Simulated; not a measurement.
# Ta2V4, r2SCAN with spin-orbit coupling: a self-consistent calculation at fixed positions

Program: an electronic-structure code (development build), plane waves with its own PAW datasets. The cell matches entry 1527465 of the Crystallography Open Database, at 0.995 times its volume per atom.

## Input

Lengths are in Å, energies in eV and positions fractional. Keys for the starting density, mixing and convergence are left out.

```yaml
crystal:
  lattice:
    - [0.0, 3.573397, 3.573397]
    - [3.573397, 0.0, 3.573397]
    - [3.573397, 3.573397, 0.0]
  atoms:
    - { symbol: Ta, position: [0.0, 0.0, 0.0] }
    - { symbol: Ta, position: [0.25, 0.25, 0.25] }
    - { symbol: V, position: [0.625, 0.625, 0.625] }
    - { symbol: V, position: [0.125, 0.625, 0.625] }
    - { symbol: V, position: [0.625, 0.625, 0.125] }
    - { symbol: V, position: [0.625, 0.125, 0.625] }
kpoints:
  mp_grid: { grid: [4, 4, 4], shift: [0.0, 0.0, 0.0] }
magnetization:
  noncollinear: true
  spin_orbit: true
scf:
  occupations: { method: methfessel_paxton, width: 0.0159 }
hamiltonian:
  pseudopotentials: { kind: paw_fr }
  xc: r2scan
basis:
  ecutwfc: 500
```

## Result

- Free energy: -31506.2934 eV per cell, -5251.0489 eV per atom (its zero depends on the PAW datasets)
- Energy extrapolated to zero smearing: -31506.2931 eV per cell
- Valence electrons: 78
- k-points at the start of the run: 8
- Spin: spinor wavefunctions, with every site's spin moment under 0.01 μB

Electrons near each atom are the smooth valence density's integral over a sphere (radii in Å: Ta 1.40, V 1.40). The spheres may overlap, only waves up to 11 Å⁻¹ are summed, and the values aren't ionic charges.

| Atom | Electrons |
|---|---|
| Ta 1 | 11.11 |
| Ta 2 | 11.11 |
| V 3 | 12.60 |
| V 4 | 12.60 |
| V 5 | 12.60 |
| V 6 | 12.60 |

Long-wave Fourier components of the smooth valence density, as its integral over the cell times exp(-iG·r), in electrons:

| h k l | d, Å | Re | Im |
|---|---|---|---|
| 0 0 1 | 4.126 | -5.42 | 5.42 |
| 0 1 0 | 4.126 | -5.42 | 5.42 |
| 1 0 0 | 4.126 | -5.42 | 5.42 |
| 1 1 1 | 4.126 | -5.42 | -5.42 |
| 0 1 -1 | 2.527 | 10.3 | 0.00 |
| 1 0 -1 | 2.527 | 10.3 | 0.00 |
| 1 1 2 | 2.527 | 10.3 | 0.00 |
| 1 2 1 | 2.527 | 10.3 | 0.00 |
| 1 -1 0 | 2.527 | 10.3 | 0.00 |
| 2 1 1 | 2.527 | 10.3 | 0.00 |
| 0 1 2 | 2.155 | 12.6 | 12.6 |
| 0 2 1 | 2.155 | 12.6 | 12.6 |
| 1 0 2 | 2.155 | 12.6 | 12.6 |
| 1 2 2 | 2.155 | 12.6 | -12.6 |

A later search on this cell and these settings reached a state 2.9 meV per atom lower, so the state above isn't the ground state.
